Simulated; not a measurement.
# Pt3Au6W4C4, PBE: a self-consistent calculation at fixed positions

Program: an electronic-structure code (development build), plane waves with its own PAW datasets. The cell is a stack of two films. It was generated, and needn't be a real material.

## Input

Lengths are in Å, energies in eV and positions fractional. Keys for the starting density, mixing and convergence are left out.

```yaml
crystal:
  lattice:
    - [2.734156, 0.000422, 0.005861]
    - [0.000536, 3.463463, 0.006712]
    - [0.049597, 0.044758, 23.213916]
  atoms:
    - { symbol: Pt, position: [0.309641, 0.888401, 0.053927] }
    - { symbol: Pt, position: [0.303754, 0.881787, 0.264046] }
    - { symbol: Pt, position: [0.322462, 0.884409, 0.472662] }
    - { symbol: Au, position: [0.821988, 0.894323, 0.157586] }
    - { symbol: Au, position: [0.797888, 0.886305, 0.369268] }
    - { symbol: Au, position: [0.819004, 0.883324, 0.574216] }
    - { symbol: Au, position: [0.796304, 0.39541, 0.052336] }
    - { symbol: Au, position: [0.794763, 0.392268, 0.265673] }
    - { symbol: Au, position: [0.81183, 0.397524, 0.470952] }
    - { symbol: W, position: [0.884724, 0.222396, 0.705952], spin: 1.0 }
    - { symbol: W, position: [0.933053, 0.702752, 0.79394], spin: 1.0 }
    - { symbol: W, position: [0.91267, 0.249447, 0.880297], spin: 1.0 }
    - { symbol: W, position: [0.933673, 0.747801, 0.965038], spin: 1.0 }
    - { symbol: C, position: [0.410086, 0.745097, 0.676359] }
    - { symbol: C, position: [0.387016, 0.222122, 0.76287] }
    - { symbol: C, position: [0.382216, 0.752667, 0.851274] }
    - { symbol: C, position: [0.408409, 0.252785, 0.935923] }
kpoints:
  mp_grid: { grid: [7, 5, 1], shift: [0.0, 0.0, 0.5] }
magnetization:
  spin_polarized: true
scf:
  occupations: { method: cold, width: 0.2959 }
hamiltonian:
  pseudopotentials: { kind: paw }
  xc: pbe
basis:
  ecutwfc: 420
```

## Result

- Free energy: -158971.2019 eV per cell, -9351.2472 eV per atom (its zero depends on the PAW datasets)
- Energy extrapolated to zero smearing: -158971.2334 eV per cell
- Valence electrons: 240
- k-points at the start of the run: 18
- Spin: collinear, with every site's spin moment under 0.01 μB

Electrons near each atom are the smooth valence density's integral over a sphere (radii in Å: Pt 1.40, Au 1.40, W 1.40, C 1.06). The spheres may overlap, only waves up to 11 Å⁻¹ are summed, and the values aren't ionic charges.

| Atom | Electrons |
|---|---|
| Pt 1 | 18.93 |
| Pt 2 | 18.60 |
| Pt 3 | 18.66 |
| Au 4 | 17.94 |
| Au 5 | 17.94 |
| Au 6 | 17.82 |
| Au 7 | 19.74 |
| Au 8 | 19.49 |
| Au 9 | 19.52 |
| W 10 | 13.34 |
| W 11 | 13.62 |
| W 12 | 13.76 |
| W 13 | 13.23 |
| C 14 | 3.59 |
| C 15 | 4.39 |
| C 16 | 4.40 |
| C 17 | 4.44 |

Long-wave Fourier components of the smooth valence density, as its integral over the cell times exp(-iG·r), in electrons:

| h k l | d, Å | Re | Im |
|---|---|---|---|
| 0 0 1 | 23.214 | 3.93 | -24.7 |
| 0 0 2 | 11.607 | 14.4 | 6.65 |
| 0 0 3 | 7.738 | -5.66 | -9.02 |
| 0 0 4 | 5.803 | 34.8 | -13.9 |
| 0 0 5 | 4.643 | -18.4 | -32.6 |
| 0 0 6 | 3.869 | -15.8 | 0.07 |
| 0 1 0 | 3.463 | 25.6 | 25.4 |
| 0 1 1 | 3.428 | 2.07 | -15.4 |
| 0 1 -1 | 3.424 | -22.6 | 5.03 |
| 0 1 2 | 3.322 | 4.55 | -2.82 |
| 0 0 7 | 3.316 | 4.91 | -15.4 |
| 0 1 -2 | 3.315 | -3.91 | 16.4 |
| 0 1 3 | 3.166 | -3.07 | -1.40 |
| 0 1 -3 | 3.157 | -0.69 | -5.79 |

This state isn't known to be the ground state.
